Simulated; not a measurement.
# HgSe, a composed functional: a self-consistent calculation at fixed positions

Program: an electronic-structure code (development build), plane waves with its own PAW datasets. The cell is a known structure type with other elements put in, at an estimated volume. It was generated, and needn't be a real material.

## Input

Lengths are in Å, energies in eV and positions fractional. Keys for the starting density, mixing and convergence are left out.

```yaml
crystal:
  lattice:
    - [0.0, 3.052354, 3.052354]
    - [3.052354, 0.0, 3.052354]
    - [3.052354, 3.052354, 0.0]
  atoms:
    - { symbol: Hg, position: [0.0, 0.0, 0.0] }
    - { symbol: Se, position: [0.25, 0.25, 0.25] }
kpoints:
  mp_grid: { grid: [5, 5, 5], shift: [0.0, 0.0, 0.0] }
magnetization:
  spin_polarized: false
scf:
  occupations: { method: fermi_dirac }
  lower_state_search: "off"
hamiltonian:
  pseudopotentials: { kind: paw }
  xc:
    exchange: { pbe: { weight: 1.0, kappa: 0.969, mu: 0.257 } }
    correlation: pbe
basis:
  ecutwfc: 420
```

## Result

- Free energy: -19371.2688 eV per cell, -9685.6344 eV per atom (its zero depends on the PAW datasets)
- Energy extrapolated to zero smearing: -19371.2666 eV per cell
- Valence electrons: 36
- k-points at the start of the run: 10
- Spin: not polarised

Electrons near each atom are the smooth valence density's integral over a sphere (radii in Å: Hg 1.40, Se 1.40). The spheres may overlap, only waves up to 11 Å⁻¹ are summed, and the values aren't ionic charges.

| Atom | Electrons |
|---|---|
| Hg 1 | 18.63 |
| Se 2 | 15.03 |

Long-wave Fourier components of the smooth valence density, as its integral over the cell times exp(-iG·r), in electrons:

| h k l | d, Å | Re | Im |
|---|---|---|---|
| 1 1 1 | 3.525 | 14.0 | 11.9 |
| 0 0 1 | 3.525 | 14.0 | -11.9 |
| 0 1 0 | 3.525 | 14.0 | -11.9 |
| 1 0 0 | 3.525 | 14.0 | -11.9 |
| 0 1 1 | 3.052 | 1.67 | 0.00 |
| 1 0 1 | 3.052 | 1.67 | 0.00 |
| 1 1 0 | 3.052 | 1.67 | 0.00 |
| 0 1 -1 | 2.158 | 17.1 | 0.00 |
| 1 0 -1 | 2.158 | 17.1 | 0.00 |
| 1 1 2 | 2.158 | 17.1 | 0.00 |
| 1 2 1 | 2.158 | 17.1 | 0.00 |
| 1 -1 0 | 2.158 | 17.1 | 0.00 |
| 2 1 1 | 2.158 | 17.1 | 0.00 |
| 2 2 1 | 1.841 | 6.73 | -7.11 |

This state isn't known to be the ground state.
